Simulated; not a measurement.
# Fe2BaPPb, PBE: a self-consistent calculation at fixed positions

Program: an electronic-structure code (development build), plane waves with its own PAW datasets. The cell is a crystal's, with a point defect. It was generated, and needn't be a real material.

## Input

Lengths are in Å, energies in eV and positions fractional. Keys for the starting density, mixing and convergence are left out.

```yaml
crystal:
  lattice:
    - [0.012246, 4.053133, 0.009535]
    - [4.052484, 0.012246, -0.003981]
    - [2.038815, 2.017242, -6.600997]
  atoms:
    - { symbol: Fe, position: [0.736654, 0.261142, 0.505228] }
    - { symbol: Fe, position: [0.236814, 0.753977, 0.509355] }
    - { symbol: Ba, position: [0.995915, 0.998669, 0.994234] }
    - { symbol: P, position: [0.326001, 0.342165, 0.309028] }
    - { symbol: Pb, position: [0.660315, 0.662044, 0.690665] }
kpoints:
  mp_grid: { grid: [5, 5, 3], shift: [0.0, 0.0, 0.5] }
magnetization:
  spin_polarized: false
scf:
  occupations: { method: fermi_dirac }
  lower_state_search: "off"
hamiltonian:
  pseudopotentials: { kind: paw }
  xc: pbe
basis:
  ecutwfc: 420
```

## Result

- Free energy: -27571.9111 eV per cell, -5514.3822 eV per atom (its zero depends on the PAW datasets)
- Energy extrapolated to zero smearing: -27571.8073 eV per cell
- Valence electrons: 61
- k-points at the start of the run: 38
- Spin: not polarised

Electrons near each atom are the smooth valence density's integral over a sphere (radii in Å: Fe 1.40, Ba 1.40, P 1.39, Pb 1.40). The spheres may overlap, only waves up to 11 Å⁻¹ are summed, and the values aren't ionic charges.

| Atom | Electrons |
|---|---|
| Fe 1 | 15.97 |
| Fe 2 | 15.99 |
| Ba 3 | 7.37 |
| P 4 | 4.55 |
| Pb 5 | 12.67 |

Long-wave Fourier components of the smooth valence density, as its integral over the cell times exp(-iG·r), in electrons:

| h k l | d, Å | Re | Im |
|---|---|---|---|
| 0 0 1 | 6.604 | -27.9 | 9.10 |
| 1 0 0 | 3.880 | -1.31 | 5.64 |
| 0 1 1 | 3.876 | -2.03 | -5.08 |
| 0 1 0 | 3.872 | -2.04 | 5.78 |
| 1 0 1 | 3.870 | -2.07 | -5.19 |
| 0 0 2 | 3.302 | 20.2 | -6.10 |
| 1 0 -1 | 2.989 | 12.1 | 1.15 |
| 0 1 2 | 2.985 | 12.2 | -1.31 |
| 0 1 -1 | 2.979 | 13.1 | 0.88 |
| 1 0 2 | 2.975 | 11.4 | -1.00 |
| 1 1 1 | 2.874 | -10.4 | 0.10 |
| 1 -1 0 | 2.857 | -10.2 | -2.62 |
| 1 1 0 | 2.637 | 20.3 | -3.84 |
| 1 1 2 | 2.634 | 21.6 | 4.02 |

This state isn't known to be the ground state.
